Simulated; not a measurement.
# Ba3GeSe, a composed functional: a self-consistent calculation at fixed positions

Program: an electronic-structure code (development build), plane waves with its own PAW datasets. The cell is a crystal's, with a point defect. It was generated, and needn't be a real material.

## Input

Lengths are in Å, energies in eV and positions fractional. Keys for the starting density, mixing and convergence are left out.

```yaml
crystal:
  lattice:
    - [5.503666, 0.025373, -0.076988]
    - [0.025373, 5.656482, -0.010637]
    - [-0.076988, -0.010637, 5.616985]
  atoms:
    - { symbol: Ba, position: [0.505142, 0.970357, 0.028232] }
    - { symbol: Ba, position: [0.006666, 0.493279, 0.003262] }
    - { symbol: Ba, position: [0.01285, 0.00412, 0.520889] }
    - { symbol: Ge, position: [0.489689, 0.50995, 0.513109] }
    - { symbol: Se, position: [0.028659, 0.029187, 0.99418] }
kpoints:
  mp_grid: { grid: [3, 3, 3], shift: [0.0, 0.5, 0.5] }
magnetization:
  spin_polarized: false
scf:
  occupations: { method: fermi_dirac }
  lower_state_search: "off"
hamiltonian:
  pseudopotentials: { kind: paw }
  xc: { exchange: { b88: 0.74, rpw86: 0.26 }, correlation: pbe }
basis:
  ecutwfc: 420
```

## Result

- Free energy: -27743.3675 eV per cell, -5548.6735 eV per atom (its zero depends on the PAW datasets)
- Energy extrapolated to zero smearing: -27743.3320 eV per cell
- Valence electrons: 60
- k-points at the start of the run: 14
- Spin: not polarised

Electrons near each atom are the smooth valence density's integral over a sphere (radii in Å: Ba 1.40, Ge 1.40, Se 1.40). The spheres may overlap, only waves up to 11 Å⁻¹ are summed, and the values aren't ionic charges.

| Atom | Electrons |
|---|---|
| Ba 1 | 7.51 |
| Ba 2 | 7.50 |
| Ba 3 | 7.49 |
| Ge 4 | 12.58 |
| Se 5 | 15.62 |

Long-wave Fourier components of the smooth valence density, as its integral over the cell times exp(-iG·r), in electrons:

| h k l | d, Å | Re | Im |
|---|---|---|---|
| 0 1 0 | 5.656 | 8.39 | -1.02 |
| 0 0 1 | 5.615 | 8.67 | 1.12 |
| 1 0 0 | 5.502 | 8.32 | -4.00 |
| 0 1 -1 | 3.992 | 18.3 | -1.64 |
| 1 0 -1 | 3.985 | 18.5 | -2.25 |
| 0 1 1 | 3.978 | 18.6 | -2.75 |
| 1 1 0 | 3.962 | 18.1 | -5.87 |
| 1 -1 0 | 3.926 | 18.8 | 2.71 |
| 1 0 1 | 3.877 | 18.8 | -0.23 |
| 1 1 -1 | 3.272 | -11.0 | -6.86 |
| 1 -1 -1 | 3.244 | -10.0 | -2.38 |
| 1 1 1 | 3.204 | -10.5 | -1.82 |
| 1 -1 1 | 3.192 | -9.55 | 2.60 |
| 0 2 0 | 2.828 | 28.0 | -3.78 |

This state isn't known to be the ground state.
